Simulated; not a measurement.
# N2H12Ge2, a composed functional: a self-consistent calculation at fixed positions

Program: an electronic-structure code (development build), plane waves with its own PAW datasets. The cell is a known structure type with other elements put in, at an estimated volume, with no exact symmetry. It was generated, and needn't be a real material.

## Input

Lengths are in Å, energies in eV and positions fractional. Keys for the starting density, mixing and convergence are left out.

```yaml
crystal:
  lattice:
    - [5.74291836, 0.20038904, -0.04390014]
    - [0.1815205, 5.32473559, -0.08272072]
    - [-0.04057194, -0.08439642, 5.53732869]
  atoms:
    - { symbol: "N", position: [0.00106, 0.232392, 0.320145] }
    - { symbol: "N", position: [0.502613, 0.761379, 0.817965] }
    - { symbol: H, position: [0.00927, 0.451814, 0.334377] }
    - { symbol: H, position: [0.499254, 0.541595, 0.849518] }
    - { symbol: H, position: [0.134292, 0.145129, 0.40529] }
    - { symbol: H, position: [0.352711, 0.854234, 0.901194] }
    - { symbol: H, position: [0.852992, 0.151653, 0.391633] }
    - { symbol: H, position: [0.645143, 0.855842, 0.894903] }
    - { symbol: Ge, position: [0.995811, 0.192242, 0.999557] }
    - { symbol: Ge, position: [0.498477, 0.811356, 0.503664] }
    - { symbol: H, position: [0.001002, 0.961765, 0.940508] }
    - { symbol: H, position: [0.491324, 0.039363, 0.434218] }
    - { symbol: H, position: [0.18154, 0.274732, 0.89954] }
    - { symbol: H, position: [0.317019, 0.735954, 0.402818] }
    - { symbol: H, position: [0.816283, 0.257866, 0.903071] }
    - { symbol: H, position: [0.688054, 0.736637, 0.390636] }
kpoints:
  mp_grid: { grid: [3, 4, 3], shift: [0.0, 0.0, 0.0] }
magnetization:
  spin_polarized: false
scf:
  occupations: { method: fermi_dirac }
  lower_state_search: "off"
hamiltonian:
  pseudopotentials: { kind: paw }
  xc: { exchange: r2scan, correlation: pbesol }
basis:
  ecutwfc: 500
```

## Result

- Free energy: -9571.7990 eV per cell, -598.2374 eV per atom (its zero depends on the PAW datasets)
- Energy extrapolated to zero smearing: -9571.7328 eV per cell
- Valence electrons: 50
- k-points at the start of the run: 19
- Spin: not polarised

Electrons near each atom are the smooth valence density's integral over a sphere (radii in Å: N 1.02, H 0.66, Ge 1.40). The spheres may overlap, only waves up to 11 Å⁻¹ are summed, and the values aren't ionic charges.

| Atom | Electrons |
|---|---|
| N 1 | 5.53 |
| N 2 | 5.45 |
| H 3 | 0.71 |
| H 4 | 0.69 |
| H 5 | 1.01 |
| H 6 | 0.87 |
| H 7 | 0.87 |
| H 8 | 0.87 |
| Ge 9 | 14.84 |
| Ge 10 | 14.79 |
| H 11 | 0.94 |
| H 12 | 0.91 |
| H 13 | 0.86 |
| H 14 | 0.93 |
| H 15 | 1.01 |
| H 16 | 0.89 |

Long-wave Fourier components of the smooth valence density, as its integral over the cell times exp(-iG·r), in electrons:

| h k l | d, Å | Re | Im |
|---|---|---|---|
| 1 0 0 | 5.732 | 0.05 | 0.18 |
| 0 0 1 | 5.535 | 0.08 | 0.22 |
| 0 1 0 | 5.313 | 11.4 | -0.12 |
| 1 1 0 | 4.037 | 0.24 | -31.1 |
| 1 0 -1 | 4.009 | 19.3 | 8.72 |
| 1 0 1 | 3.955 | 19.1 | -7.64 |
| 0 1 -1 | 3.892 | 6.64 | -17.4 |
| 0 1 1 | 3.777 | -7.25 | -17.3 |
| 1 -1 0 | 3.770 | -0.37 | 30.5 |
| 1 1 -1 | 3.313 | 8.40 | -0.07 |
| 1 1 1 | 3.213 | 8.66 | 0.41 |
| 1 -1 1 | 3.134 | 7.81 | 0.49 |
| 1 -1 -1 | 3.098 | 8.24 | -0.01 |
| 2 0 0 | 2.866 | 25.7 | 0.54 |

This state isn't known to be the ground state.
